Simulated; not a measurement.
# Si2Cu2Pr2, PBE: a self-consistent calculation at fixed positions

Program: an electronic-structure code (development build), plane waves with its own PAW datasets. The cell is disordered. It was generated, and needn't be a real material.

## Input

Lengths are in Å, energies in eV and positions fractional. Keys for the starting density, mixing and convergence are left out.

```yaml
crystal:
  lattice:
    - [5.587559, 0.317828, -0.094383]
    - [-0.177307, 5.79369, 0.663277]
    - [-0.192875, -0.40857, 4.109102]
  atoms:
    - { symbol: Si, position: [0.927462, 0.140299, 0.02526] }
    - { symbol: Si, position: [0.566992, 0.372371, 0.972159] }
    - { symbol: Cu, position: [0.819598, 0.345181, 0.510431] }
    - { symbol: Cu, position: [0.635946, 0.832913, 0.992336] }
    - { symbol: Pr, position: [0.352329, 0.099047, 0.459656] }
    - { symbol: Pr, position: [0.136455, 0.655981, 0.912902] }
kpoints:
  mp_grid: { grid: [3, 3, 5], shift: [0.5, 0.5, 0.5] }
magnetization:
  spin_polarized: false
scf:
  occupations: { method: fermi_dirac }
  lower_state_search: "off"
hamiltonian:
  pseudopotentials: { kind: paw }
  xc: pbe
basis:
  ecutwfc: 420
```

## Result

- Free energy: -28390.5496 eV per cell, -4731.7583 eV per atom (its zero depends on the PAW datasets)
- Energy extrapolated to zero smearing: -28390.0843 eV per cell
- Valence electrons: 72
- k-points at the start of the run: 23
- Spin: not polarised

Electrons near each atom are the smooth valence density's integral over a sphere (radii in Å: Si 1.40, Cu 1.40, Pr 1.40). The spheres may overlap, only waves up to 11 Å⁻¹ are summed, and the values aren't ionic charges.

| Atom | Electrons |
|---|---|
| Si 1 | 3.42 |
| Si 2 | 3.45 |
| Cu 3 | 18.64 |
| Cu 4 | 18.45 |
| Pr 5 | 10.51 |
| Pr 6 | 10.43 |

Long-wave Fourier components of the smooth valence density, as the integral over the cell of the density times exp(-iG·r), in electrons:

| h k l | d, Å | Re | Im |
|---|---|---|---|
| 0 1 0 | 5.832 | 1.27 | -1.16 |
| 1 0 0 | 5.582 | -3.63 | 16.0 |
| 0 0 1 | 4.123 | 3.25 | 4.01 |
| 1 1 0 | 4.085 | -9.43 | -12.0 |
| 1 -1 0 | 3.982 | -17.2 | 4.09 |
| 1 0 -1 | 3.432 | -8.91 | -3.03 |
| 0 1 1 | 3.396 | 4.38 | 28.3 |
| 0 1 -1 | 3.339 | 11.5 | 35.6 |
| 1 0 1 | 3.212 | -9.54 | 1.94 |
| 1 1 -1 | 2.959 | -11.1 | 13.8 |
| 1 -1 -1 | 2.957 | 16.2 | 24.2 |
| 0 2 0 | 2.916 | -13.0 | 15.8 |
| 1 1 1 | 2.848 | -15.8 | 16.9 |
| 2 0 0 | 2.791 | -11.8 | -3.20 |

This state isn't known to be the ground state. Spin polarisation was switched off, and a magnetic state may lie much lower.
